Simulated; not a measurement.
# Ca2C2O6, LDA: a self-consistent calculation at fixed positions

Program: an electronic-structure code (development build), plane waves with its own PAW datasets. The cell matches entry 9015835 of the Crystallography Open Database, at 1.014 times its volume per atom.

## Input

Lengths are in Å, energies in eV and positions fractional. Keys for the starting density, mixing and convergence are left out.

```yaml
crystal:
  lattice:
    - [2.49877249, 1.44266685, 5.78090564]
    - [-2.49877249, 1.44266685, 5.78090564]
    - [0.0, -2.8853337, 5.78090564]
  atoms:
    - { symbol: Ca, position: [0.0, 0.0, 0.0] }
    - { symbol: Ca, position: [0.5, 0.5, 0.5] }
    - { symbol: C, position: [0.25, 0.25, 0.25] }
    - { symbol: C, position: [0.75, 0.75, 0.75] }
    - { symbol: O, position: [0.511, 0.989, 0.25] }
    - { symbol: O, position: [0.25, 0.511, 0.989] }
    - { symbol: O, position: [0.989, 0.25, 0.511] }
    - { symbol: O, position: [0.489, 0.011, 0.75] }
    - { symbol: O, position: [0.75, 0.489, 0.011] }
    - { symbol: O, position: [0.011, 0.75, 0.489] }
kpoints:
  mp_grid: { grid: [4, 4, 4], shift: [0.5, 0.5, 0.5] }
magnetization:
  spin_polarized: false
scf:
  occupations: { method: fermi_dirac }
  lower_state_search: "off"
hamiltonian:
  pseudopotentials: { kind: paw }
  xc: lda
basis:
  ecutwfc: 420
```

## Result

- Free energy: -7370.8306 eV per cell, -737.0831 eV per atom (its zero depends on the PAW datasets)
- Energy extrapolated to zero smearing: -7370.8306 eV per cell
- Valence electrons: 64
- k-points at the start of the run: 10
- Spin: not polarised

Electrons near each atom are the smooth valence density's integral over a sphere (radii in Å: Ca 1.40, C 1.06, O 0.95). The spheres may overlap, only waves up to 11 Å⁻¹ are summed, and the values aren't ionic charges.

| Atom | Electrons |
|---|---|
| Ca 1 | 8.54 |
| Ca 2 | 8.54 |
| C 3 | 5.74 |
| C 4 | 5.74 |
| O 5 | 5.92 |
| O 6 | 5.92 |
| O 7 | 5.92 |
| O 8 | 5.92 |
| O 9 | 5.92 |
| O 10 | 5.92 |

Long-wave Fourier components of the smooth valence density, as its integral over the cell times exp(-iG·r), in electrons:

| h k l | d, Å | Re | Im |
|---|---|---|---|
| 1 1 0 | 3.873 | -0.27 | 0.00 |
| 0 1 1 | 3.873 | -0.27 | 0.00 |
| 1 0 1 | 3.873 | -0.27 | 0.00 |
| 1 1 2 | 3.063 | 23.2 | 0.00 |
| 1 2 1 | 3.063 | 23.2 | 0.00 |
| 2 1 1 | 3.063 | 23.2 | 0.00 |
| 2 2 2 | 2.890 | -19.3 | 0.00 |
| 0 1 -1 | 2.499 | 3.78 | 0.00 |
| 1 0 -1 | 2.499 | 3.78 | 0.00 |
| 1 -1 0 | 2.499 | 3.78 | 0.00 |
| 0 2 1 | 2.294 | 15.3 | 0.00 |
| 1 2 0 | 2.294 | -15.3 | 0.00 |
| 2 0 1 | 2.294 | -15.3 | 0.00 |
| 2 1 0 | 2.294 | 15.3 | 0.00 |

This state isn't known to be the ground state.
